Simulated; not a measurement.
# MoP, a composed functional: a self-consistent calculation at fixed positions

Program: an electronic-structure code (development build), plane waves with its own PAW datasets. The cell matches entry 1539074 of the Crystallography Open Database, at 1.045 times its volume per atom.

## Input

Lengths are in Å, energies in eV and positions fractional. Keys for the starting density, mixing and convergence are left out.

```yaml
crystal:
  lattice:
    - [3.270345, 0.0, 0.0]
    - [-1.635173, 2.832202, 0.0]
    - [0.0, 0.0, 3.237875]
  atoms:
    - { symbol: Mo, position: [0.0, 0.0, 0.0] }
    - { symbol: P, position: [0.3333, 0.6667, 0.5] }
kpoints:
  mp_grid: { grid: [4, 4, 4], shift: [0, 0, 0] }
magnetization:
  spin_polarized: false
scf:
  occupations: { method: fermi_dirac }
hamiltonian:
  pseudopotentials: { kind: paw }
  xc: { preset: r2scan0, exx: 0.255 }
basis:
  ecutwfc: 500
```

## Result

The hybrid ran on the mesh above. Its free energy and density were then corrected to a 6×6×6 mesh, by adding the change that an r2SCAN run showed between the two meshes.

- Free energy: -5726.6607 eV per cell, -2863.3304 eV per atom (its zero depends on the PAW datasets)
- Valence electrons: 19
- k-points at the start of the run: 21
- Spin: not polarised

Electrons near each atom are the smooth valence density's integral over a sphere (radii in Å: Mo 1.40, P 1.39). The spheres may overlap, only waves up to 11 Å⁻¹ are summed, and the values aren't ionic charges.

| Atom | Electrons |
|---|---|
| Mo 1 | 12.83 |
| P 2 | 5.08 |

Long-wave Fourier components of the smooth valence density, as its integral over the cell times exp(-iG·r), in electrons:

| h k l | d, Å | Re | Im |
|---|---|---|---|
| 0 0 1 | 3.238 | 6.27 | 0.00 |
| 1 -1 0 | 2.832 | 6.41 | 1.30 |
| 0 1 0 | 2.832 | 6.41 | 1.30 |
| 1 0 0 | 2.832 | 6.41 | -1.30 |
| 1 -1 1 | 2.132 | 5.05 | -0.44 |
| 1 -1 -1 | 2.132 | 5.05 | -0.44 |
| 0 1 1 | 2.132 | 5.05 | -0.44 |
| 0 1 -1 | 2.132 | 5.05 | -0.44 |
| 1 0 1 | 2.132 | 5.05 | 0.44 |
| 1 0 -1 | 2.132 | 5.05 | 0.44 |
| 1 -2 0 | 1.635 | 2.64 | 0.00 |
| 2 -1 0 | 1.635 | 2.64 | 0.00 |
| 1 1 0 | 1.635 | 2.65 | 0.00 |
| 0 0 2 | 1.619 | 2.48 | 0.00 |

This state isn't known to be the ground state.
